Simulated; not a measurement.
# PrOs2Si2, r2SCAN: a self-consistent calculation at fixed positions

Program: an electronic-structure code (development build), plane waves with its own PAW datasets. The cell is a known structure type with other elements put in, then strained and with its atoms displaced. It was generated, and needn't be a real material.

## Input

Lengths are in Å, energies in eV and positions fractional. Keys for the starting density, mixing and convergence are left out.

```yaml
crystal:
  lattice:
    - [0.003364, 4.062227, 0.091182]
    - [4.134969, 0.003364, 0.086452]
    - [1.967872, 1.925958, -4.6703]
  atoms:
    - { symbol: Pr, position: [0.921136, 0.985485, 0.018123] }
    - { symbol: Os, position: [0.721024, 0.245079, 0.495562] }
    - { symbol: Os, position: [0.260391, 0.78425, 0.512962] }
    - { symbol: Si, position: [0.267131, 0.325968, 0.29656] }
    - { symbol: Si, position: [0.578511, 0.706324, 0.722324] }
kpoints:
  mp_grid: { grid: [5, 5, 4], shift: [0.0, 0.0, 0.5] }
magnetization:
  spin_polarized: true
scf:
  occupations: { method: fermi_dirac }
hamiltonian:
  pseudopotentials: { kind: paw }
  xc: r2scan
basis:
  ecutwfc: 500
```

## Result

- Free energy: -31021.5567 eV per cell, -6204.3113 eV per atom (its zero depends on the PAW datasets)
- Energy extrapolated to zero smearing: -31021.5041 eV per cell
- Valence electrons: 53
- k-points at the start of the run: 50
- Spin: collinear
- Total spin moment of the cell: about 2.1 μB

Electrons near each atom are the smooth valence density's integral over a sphere (radii in Å: Pr 1.40, Os 1.40, Si 1.40). The spheres may overlap, only waves up to 11 Å⁻¹ are summed, and the values aren't ionic charges. The spin moments are the program's own, from other spheres that don't overlap.

| Atom | Electrons | Spin moment, μB |
|---|---|---|
| Pr 1 | 10.57 | 2.02 |
| Os 2 | 15.68 | -0.05 |
| Os 3 | 15.75 | -0.03 |
| Si 4 | 4.83 | 0.00 |
| Si 5 | 5.24 | 0.00 |

Long-wave Fourier components of the smooth valence density, as the integral over the cell of the density times exp(-iG·r), in electrons:

| h k l | d, Å | Re | Im |
|---|---|---|---|
| 0 0 1 | 4.752 | -17.6 | -0.28 |
| 0 1 0 | 3.849 | 8.99 | 0.60 |
| 1 0 0 | 3.795 | 1.97 | 2.44 |
| 0 1 1 | 3.732 | 0.45 | 0.78 |
| 1 0 1 | 3.674 | 8.46 | 1.84 |
| 1 1 1 | 2.896 | -10.4 | 4.20 |
| 1 -1 0 | 2.895 | -11.1 | 0.67 |
| 0 1 -1 | 2.567 | 4.51 | 0.89 |
| 1 0 -1 | 2.554 | 5.61 | 3.22 |
| 1 1 0 | 2.543 | 17.5 | 1.49 |
| 1 -1 -1 | 2.475 | 17.8 | 4.48 |
| 1 -1 1 | 2.470 | 17.8 | 2.56 |
| 0 1 2 | 2.465 | 8.17 | -1.21 |
| 1 0 2 | 2.445 | 1.35 | 1.43 |

This state isn't known to be the ground state. An open f shell has many self-consistent states, and a run often ends in a higher one.
